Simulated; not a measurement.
# Cu6P2S8, r2SCAN: a self-consistent calculation at fixed positions

Program: an electronic-structure code (development build), plane waves with its own PAW datasets. The cell matches entry 8104123 of the Crystallography Open Database, at 0.996 times its volume per atom.

## Input

Lengths are in Å, energies in eV and positions fractional. Keys for the starting density, mixing and convergence are left out.

```yaml
crystal:
  lattice:
    - [7.272393, 0.0, 0.0]
    - [0.0, 6.330599, 0.0]
    - [0.0, 0.0, 6.066836]
  atoms:
    - { symbol: Cu, position: [0.74561, 0.17836, 0.0873] }
    - { symbol: Cu, position: [0.75439, 0.82164, 0.5873] }
    - { symbol: Cu, position: [0.25439, 0.17836, 0.0873] }
    - { symbol: Cu, position: [0.24561, 0.82164, 0.5873] }
    - { symbol: P, position: [0.0, 0.32341, 0.5999] }
    - { symbol: P, position: [0.5, 0.67659, 0.0999] }
    - { symbol: Cu, position: [0.0, 0.64755, 0.09834] }
    - { symbol: Cu, position: [0.5, 0.35245, 0.59834] }
    - { symbol: S, position: [0.0, 0.31751, 0.2584] }
    - { symbol: S, position: [0.5, 0.68249, 0.7584] }
    - { symbol: S, position: [0.0, 0.6281, 0.7176] }
    - { symbol: S, position: [0.5, 0.3719, 0.2176] }
    - { symbol: S, position: [0.73302, 0.832, 0.2102] }
    - { symbol: S, position: [0.76698, 0.168, 0.7102] }
    - { symbol: S, position: [0.26698, 0.832, 0.2102] }
    - { symbol: S, position: [0.23302, 0.168, 0.7102] }
kpoints:
  mp_grid: { grid: [3, 3, 3], shift: [0.5, 0.5, 0.0] }
magnetization:
  spin_polarized: false
scf:
  occupations: { method: fermi_dirac }
  lower_state_search: "off"
hamiltonian:
  pseudopotentials: { kind: paw }
  xc: r2scan
basis:
  ecutwfc: 500
```

## Result

- Free energy: -48558.1509 eV per cell, -3034.8844 eV per atom (its zero depends on the PAW datasets)
- Energy extrapolated to zero smearing: -48558.1508 eV per cell
- Valence electrons: 172
- k-points at the start of the run: 8
- Spin: not polarised

Electrons near each atom are the smooth valence density's integral over a sphere (radii in Å: Cu 1.40, P 1.39, S 1.32). The spheres may overlap, only waves up to 11 Å⁻¹ are summed, and the values aren't ionic charges.

| Atom | Electrons |
|---|---|
| Cu 1 | 18.75 |
| Cu 2 | 18.75 |
| Cu 3 | 18.75 |
| Cu 4 | 18.75 |
| P 5 | 5.48 |
| P 6 | 5.48 |
| Cu 7 | 18.64 |
| Cu 8 | 18.64 |
| S 9 | 5.63 |
| S 10 | 5.63 |
| S 11 | 5.62 |
| S 12 | 5.62 |
| S 13 | 5.60 |
| S 14 | 5.60 |
| S 15 | 5.60 |
| S 16 | 5.60 |

Long-wave Fourier components of the smooth valence density, as its integral over the cell times exp(-iG·r), in electrons:

| h k l | d, Å | Re | Im |
|---|---|---|---|
| 0 1 0 | 6.331 | 4.93 | 0.00 |
| 1 1 0 | 4.775 | 0.00 | 19.8 |
| 1 -1 0 | 4.775 | 0.00 | -19.8 |
| 1 0 1 | 4.659 | 18.2 | -13.3 |
| 1 0 -1 | 4.659 | 18.2 | 13.3 |
| 0 1 1 | 4.380 | -12.2 | -22.4 |
| 0 1 -1 | 4.380 | 12.2 | -22.4 |
| 1 1 1 | 3.752 | -13.5 | 9.07 |
| 1 1 -1 | 3.752 | -13.5 | -9.07 |
| 1 -1 1 | 3.752 | -13.5 | 9.07 |
| 1 -1 -1 | 3.752 | -13.5 | -9.07 |
| 2 0 0 | 3.636 | -26.6 | 0.00 |
| 0 2 0 | 3.165 | -57.3 | 0.00 |
| 2 1 0 | 3.153 | -57.0 | 0.00 |

This state isn't known to be the ground state.
